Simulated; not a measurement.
# Cs2F2Cl6, PBE0: a self-consistent calculation at fixed positions

Program: an electronic-structure code (development build), plane waves with its own PAW datasets. The cell is a known structure type with other elements put in, then strained and with its atoms displaced. It was generated, and needn't be a real material.

## Input

Lengths are in Å, energies in eV and positions fractional. Keys for the starting density, mixing and convergence are left out.

```yaml
crystal:
  lattice:
    - [3.525249, 6.353401, 0.217616]
    - [-3.709262, 6.459641, 0.298453]
    - [-0.069339, 0.255576, 6.445868]
  atoms:
    - { symbol: Cs, position: [0.323341, 0.304084, 0.794857] }
    - { symbol: Cs, position: [0.665622, 0.670726, 0.210974] }
    - { symbol: F, position: [0.030694, 0.965018, 0.005325] }
    - { symbol: F, position: [0.993518, 0.025922, 0.533053] }
    - { symbol: Cl, position: [0.147009, 0.681265, 0.324578] }
    - { symbol: Cl, position: [0.302167, 0.874871, 0.766467] }
    - { symbol: Cl, position: [0.141785, 0.172682, 0.301831] }
    - { symbol: Cl, position: [0.847699, 0.314722, 0.75483] }
    - { symbol: Cl, position: [0.703232, 0.195023, 0.215944] }
    - { symbol: Cl, position: [0.889754, 0.834711, 0.762863] }
kpoints:
  mp_grid: { grid: [2, 2, 2], shift: [0, 0, 0] }
magnetization:
  spin_polarized: false
scf:
  occupations: { method: cold, width: 0.0853 }
hamiltonian:
  pseudopotentials: { kind: paw }
  xc: pbe0
basis:
  ecutwfc: 420
```

## Result

The hybrid ran on the mesh above. Its free energy and density were then corrected to a 3×3×3 mesh, by adding the change that a PBE run showed between the two meshes.

- Free energy: -19442.4352 eV per cell, -1944.2435 eV per atom (its zero depends on the PAW datasets)
- Valence electrons: 74
- k-points at the start of the run: 8
- Spin: not polarised

Electrons near each atom are the smooth valence density's integral over a sphere (radii in Å: Cs 1.40, F 0.96, Cl 1.28). The spheres may overlap, only waves up to 11 Å⁻¹ are summed, and the values aren't ionic charges.

| Atom | Electrons |
|---|---|
| Cs 1 | 6.68 |
| Cs 2 | 6.68 |
| F 3 | 6.45 |
| F 4 | 6.42 |
| Cl 5 | 5.97 |
| Cl 6 | 5.96 |
| Cl 7 | 5.95 |
| Cl 8 | 5.96 |
| Cl 9 | 5.99 |
| Cl 10 | 5.95 |

Long-wave Fourier components of the smooth valence density, as its integral over the cell times exp(-iG·r), in electrons:

| h k l | d, Å | Re | Im |
|---|---|---|---|
| 0 0 1 | 6.429 | 1.59 | 2.03 |
| 1 1 0 | 6.389 | 15.3 | -2.70 |
| 0 1 0 | 6.370 | 14.7 | -1.70 |
| 1 0 0 | 6.220 | 18.5 | -1.85 |
| 1 1 1 | 4.723 | -2.23 | 0.62 |
| 0 1 1 | 4.661 | 1.81 | 4.90 |
| 1 0 1 | 4.519 | -0.20 | 4.68 |
| 1 0 -1 | 4.424 | -7.31 | 0.17 |
| 0 1 -1 | 4.401 | -1.08 | -2.83 |
| 1 1 -1 | 4.362 | 0.63 | 0.77 |
| 1 2 0 | 3.716 | 9.77 | -1.59 |
| 2 1 0 | 3.626 | 12.7 | 3.86 |
| 1 -1 0 | 3.616 | 10.6 | -3.89 |
| 1 2 1 | 3.334 | 2.67 | 3.35 |

This state isn't known to be the ground state.
